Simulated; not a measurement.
# Ni2CoS4, r2SCAN: a self-consistent calculation at fixed positions

Program: an electronic-structure code (development build), plane waves with its own PAW datasets. The cell is a known structure type with other elements put in, at an estimated volume. It was generated, and needn't be a real material.

## Input

Lengths are in Å, energies in eV and positions fractional. Keys for the starting density, mixing and convergence are left out.

```yaml
crystal:
  lattice:
    - [0.0, 5.25606677, 0.0]
    - [5.25606677, 0.0, 0.0]
    - [2.62803338, 2.62803338, -4.74799318]
  atoms:
    - { symbol: Ni, position: [0.5, 0.5, 0.0], spin: 3.0 }
    - { symbol: Ni, position: [0.75, 0.25, 0.5], spin: -3.0 }
    - { symbol: Co, position: [0.0, 0.0, 0.0], spin: -0.35 }
    - { symbol: S, position: [0.4, 0.41, 0.72] }
    - { symbol: S, position: [0.59, 0.12, 0.28] }
    - { symbol: S, position: [0.88, 0.87, 0.72] }
    - { symbol: S, position: [0.13, 0.6, 0.28] }
kpoints:
  mp_grid: { grid: [4, 4, 4], shift: [0.0, 0.0, 0.0] }
magnetization:
  spin_polarized: true
scf:
  occupations: { method: fermi_dirac }
hamiltonian:
  pseudopotentials: { kind: paw }
  xc: r2scan
basis:
  ecutwfc: 500
```

## Result

- Free energy: -20446.8289 eV per cell, -2920.9756 eV per atom (its zero depends on the PAW datasets)
- Valence electrons: 77
- Spin: collinear
- Total spin moment of the cell: about -2.6 μB

Electrons near each atom are the smooth valence density's integral over a sphere (radii in Å: Ni 1.38, Co 1.39, S 1.32). The spheres may overlap, only waves up to 11 Å⁻¹ are summed, and the values aren't ionic charges. The spin moments are the program's own, from other spheres that don't overlap.

| Atom | Electrons | Spin moment, μB |
|---|---|---|
| Ni 1 | 17.92 | 1.03 |
| Ni 2 | 18.02 | -0.95 |
| Co 3 | 16.25 | -2.31 |
| S 4 | 5.40 | -0.03 |
| S 5 | 5.40 | -0.03 |
| S 6 | 5.40 | -0.03 |
| S 7 | 5.40 | -0.03 |

Long-wave Fourier components of the smooth valence density, as the integral over the cell of the density times exp(-iG·r), in electrons:

| h k l | d, Å | Re | Im |
|---|---|---|---|
| 0 0 1 | 4.748 | 11.5 | 0.00 |
| 0 1 0 | 4.599 | -2.09 | -15.3 |
| 1 0 0 | 4.599 | -2.09 | 15.3 |
| 0 1 1 | 4.599 | -2.09 | 15.3 |
| 1 0 1 | 4.599 | -2.09 | -15.3 |
| 1 -1 0 | 3.717 | 13.7 | 0.00 |
| 1 1 1 | 3.717 | 13.7 | 0.00 |
| 1 1 0 | 2.927 | 39.0 | 9.69 |
| 1 -1 1 | 2.927 | 39.0 | 9.69 |
| 1 -1 -1 | 2.927 | 39.0 | -9.69 |
| 1 1 2 | 2.927 | 39.0 | -9.69 |
| 0 1 -1 | 2.712 | -0.29 | 12.9 |
| 1 0 -1 | 2.712 | -0.29 | -12.9 |
| 0 1 2 | 2.712 | -0.29 | -12.9 |

This state isn't known to be the ground state.
